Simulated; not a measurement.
# TbPd2Ge, PBE: a self-consistent calculation at fixed positions

Program: an electronic-structure code (development build), plane waves with its own PAW datasets. The cell is a known structure type with other elements put in, at an estimated volume. It was generated, and needn't be a real material.

## Input

Lengths are in Å, energies in eV and positions fractional. Keys for the starting density, mixing and convergence are left out.

```yaml
crystal:
  lattice:
    - [0.0, 3.2862392, 3.2862392]
    - [3.2862392, 0.0, 3.2862392]
    - [3.2862392, 3.2862392, 0.0]
  atoms:
    - { symbol: Tb, position: [0.0, 0.0, 0.0], spin: 6.0 }
    - { symbol: Pd, position: [0.25, 0.25, 0.25], spin: 1.0 }
    - { symbol: Pd, position: [0.75, 0.75, 0.75], spin: 1.0 }
    - { symbol: Ge, position: [0.5, 0.5, 0.5] }
kpoints:
  mp_grid: { grid: [5, 5, 5], shift: [0.0, 0.0, 0.0] }
magnetization:
  spin_polarized: true
scf:
  occupations: { method: methfessel_paxton, width: 0.0661 }
hamiltonian:
  pseudopotentials: { kind: paw }
  xc: pbe
basis:
  ecutwfc: 420
```

## Result

- Free energy: -28187.1040 eV per cell, -7046.7760 eV per atom (its zero depends on the PAW datasets)
- Energy extrapolated to zero smearing: -28187.1042 eV per cell
- Valence electrons: 69
- k-points at the start of the run: 10
- Spin: collinear
- Total spin moment of the cell: about 5.9 μB

Electrons near each atom are the smooth valence density's integral over a sphere (radii in Å: Tb 1.40, Pd 1.40, Ge 1.40). The spheres may overlap, only waves up to 11 Å⁻¹ are summed, and the values aren't ionic charges. The spin moments are the program's own, from other spheres that don't overlap.

| Atom | Electrons | Spin moment, μB |
|---|---|---|
| Tb 1 | 16.90 | 5.84 |
| Pd 2 | 17.31 | 0.01 |
| Pd 3 | 17.31 | 0.01 |
| Ge 4 | 12.92 | -0.01 |

Long-wave Fourier components of the smooth valence density, as the integral over the cell of the density times exp(-iG·r), in electrons:

| h k l | d, Å | Re | Im |
|---|---|---|---|
| 0 0 1 | 3.795 | 2.63 | 0.00 |
| 0 1 0 | 3.795 | 2.63 | 0.00 |
| 1 0 0 | 3.795 | 2.63 | 0.00 |
| 1 1 1 | 3.795 | 2.63 | 0.00 |
| 0 1 1 | 3.286 | -2.50 | 0.00 |
| 1 0 1 | 3.286 | -2.50 | 0.00 |
| 1 1 0 | 3.286 | -2.50 | 0.00 |
| 0 1 -1 | 2.324 | 35.4 | 0.00 |
| 1 0 -1 | 2.324 | 35.4 | 0.00 |
| 1 1 2 | 2.324 | 35.4 | 0.00 |
| 1 2 1 | 2.324 | 35.4 | 0.00 |
| 1 -1 0 | 2.324 | 35.4 | 0.00 |
| 2 1 1 | 2.324 | 35.4 | 0.00 |
| 0 1 2 | 1.982 | 0.29 | 0.00 |

This state isn't known to be the ground state. An open f shell has many self-consistent states, and a run often ends in a higher one.
